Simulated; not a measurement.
# Co2ScCr2, PBE +U with spin-orbit coupling: a self-consistent calculation at fixed positions

Program: an electronic-structure code (development build), plane waves with its own PAW datasets. The cell is a known structure type with other elements put in, then strained and with its atoms displaced. It was generated, and needn't be a real material.

## Input

Lengths are in Å, energies in eV and positions fractional. Keys for the starting density, mixing and convergence are left out.

```yaml
crystal:
  lattice:
    - [-0.002652, 3.530085, 0.026494]
    - [3.729574, -0.002652, -0.005546]
    - [1.871015, 1.727629, -5.052493]
  atoms:
    - { symbol: Co, position: [0.40575, 0.368775, 0.193627], spin: 3, spin_axis: [0.33068, 0.30534, -0.89298] }
    - { symbol: Co, position: [0.576437, 0.629704, 0.77968], spin: -3, spin_axis: [0.33068, 0.30534, -0.89298] }
    - { symbol: Sc, position: [0.048752, 0.997564, 0.024295] }
    - { symbol: Cr, position: [0.783354, 0.253048, 0.474854], spin: 3, spin_axis: [0.33068, 0.30534, -0.89298] }
    - { symbol: Cr, position: [0.29914, 0.843776, 0.465093], spin: -3, spin_axis: [0.33068, 0.30534, -0.89298] }
kpoints:
  mp_grid: { grid: [5, 5, 4], shift: [0.0, 0.5, 0.0] }
magnetization:
  noncollinear: true
  spin_orbit: true
scf:
  occupations: { method: gaussian, width: 0.0183 }
hamiltonian:
  pseudopotentials: { kind: paw_fr }
  xc: pbe
  hubbard:
    projectors: all-electron-ortho-atomic
    sites: [{ species: Cr, l: d, u_eff: 4.49 }]
basis:
  ecutwfc: 420
```

## Result

- Free energy: -19135.3955 eV per cell, -3827.0791 eV per atom (its zero depends on the PAW datasets)
- Energy extrapolated to zero smearing: -19135.3952 eV per cell
- Valence electrons: 73
- k-points at the start of the run: 100
- Spin: spinor wavefunctions
- Total spin moment of the cell: about (1.1, -1.1, -0.1) μB

Electrons near each atom are the smooth valence density's integral over a sphere (radii in Å: Co 1.39, Sc 1.40, Cr 1.40). The spheres may overlap, only waves up to 11 Å⁻¹ are summed, and the values aren't ionic charges. The spin moments are the program's own, under a smooth weight round each atom that overlaps its neighbours', so an atom can show some of a neighbour's spin and they needn't add up to the total.

| Atom | Electrons | Spin moment (x, y, z), μB |
|---|---|---|
| Co 1 | 17.77 | 0.31, -0.34, -0.03 |
| Co 2 | 17.19 | 0.53, -0.58, -0.05 |
| Sc 3 | 9.79 | -0.03, 0.04, 0.01 |
| Cr 4 | 13.92 | 2.19, -2.38, -0.14 |
| Cr 5 | 14.22 | -1.97, 2.15, 0.14 |

Eigenvalues of the Hubbard occupation matrices (spin and orbital together):

- Cr 4 3d: 0.09 0.10 0.10 0.12 0.13 0.89 0.90 0.91 0.93 0.94
- Cr 5 3d: 0.10 0.11 0.15 0.16 0.19 0.83 0.86 0.87 0.90 0.94

Long-wave Fourier components of the smooth valence density, as its integral over the cell times exp(-iG·r), in electrons:

| h k l | d, Å | Re | Im |
|---|---|---|---|
| 0 0 1 | 5.062 | -6.74 | -5.16 |
| 0 1 1 | 3.503 | -22.1 | -2.50 |
| 0 1 0 | 3.496 | -5.79 | -1.80 |
| 1 0 0 | 3.348 | -17.2 | -3.15 |
| 1 0 1 | 3.318 | -12.4 | -5.83 |
| 1 -1 0 | 2.566 | 10.9 | -1.32 |
| 1 1 1 | 2.562 | 12.7 | 6.90 |
| 0 0 2 | 2.531 | 1.25 | 1.24 |
| 0 1 2 | 2.506 | 13.4 | -0.42 |
| 0 1 -1 | 2.499 | 12.6 | 2.38 |
| 1 0 -1 | 2.457 | 12.2 | -1.54 |
| 1 0 2 | 2.422 | 14.7 | -0.58 |
| 1 -1 -1 | 2.300 | 30.9 | -3.32 |
| 1 1 0 | 2.294 | 21.3 | -8.76 |

This state isn't known to be the ground state.
